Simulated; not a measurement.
# PbTiO3, HSE06: a self-consistent calculation at fixed positions

Program: an electronic-structure code (development build), plane waves with its own PAW datasets. The cell is strained, with displaced atoms. It was generated, and needn't be a real material.

## Input

Lengths are in Å, energies in eV and positions fractional. Keys for the starting density, mixing and convergence are left out.

```yaml
crystal:
  lattice:
    - [3.889499, 0.005283, 0.012397]
    - [0.005283, 3.882471, -0.012833]
    - [0.012397, -0.012833, 3.862104]
  atoms:
    - { symbol: Pb, position: [0.969016, 0.007726, 0.974974] }
    - { symbol: Ti, position: [0.463808, 0.487239, 0.485662] }
    - { symbol: O, position: [0.979298, 0.458178, 0.530408] }
    - { symbol: O, position: [0.50853, 0.038937, 0.520029] }
    - { symbol: O, position: [0.461259, 0.462521, 0.982066] }
kpoints:
  mp_grid: { grid: [2, 2, 2], shift: [0, 0, 0] }
magnetization:
  spin_polarized: false
scf:
  occupations: { method: fermi_dirac }
hamiltonian:
  pseudopotentials: { kind: paw }
  xc: hse06
basis:
  ecutwfc: 420
```

## Result

The hybrid ran on the mesh above. Its free energy and density were then corrected to a 5×5×5 mesh, by adding the change that a PBE run showed between the two meshes.

- Free energy: -16114.1128 eV per cell, -3222.8226 eV per atom (its zero depends on the PAW datasets)
- Valence electrons: 44
- k-points at the start of the run: 8
- Spin: not polarised

Electrons near each atom are the smooth valence density's integral over a sphere (radii in Å: Pb 1.40, Ti 1.40, O 0.95). The spheres may overlap, only waves up to 11 Å⁻¹ are summed, and the values aren't ionic charges.

| Atom | Electrons |
|---|---|
| Pb 1 | 11.83 |
| Ti 2 | 12.31 |
| O 3 | 5.78 |
| O 4 | 5.82 |
| O 5 | 5.79 |

Long-wave Fourier components of the smooth valence density, as the integral over the cell of the density times exp(-iG·r), in electrons:

| h k l | d, Å | Re | Im |
|---|---|---|---|
| 1 0 0 | 3.889 | -4.15 | -0.43 |
| 0 1 0 | 3.882 | -4.16 | -4.92 |
| 0 0 1 | 3.862 | -4.28 | 2.85 |
| 1 1 0 | 2.752 | 8.78 | 4.66 |
| 1 0 1 | 2.749 | 8.60 | 2.39 |
| 0 1 -1 | 2.747 | 8.63 | 0.50 |
| 1 -1 0 | 2.744 | 8.97 | 2.34 |
| 1 0 -1 | 2.732 | 9.24 | -0.41 |
| 0 1 1 | 2.729 | 9.45 | 2.27 |
| 1 -1 1 | 2.247 | 9.96 | 0.27 |
| 1 1 -1 | 2.241 | 9.66 | 1.37 |
| 1 1 1 | 2.241 | 9.61 | 0.64 |
| 1 -1 -1 | 2.227 | 10.1 | 1.08 |
| 2 0 0 | 1.945 | 16.3 | 5.37 |

This state isn't known to be the ground state.
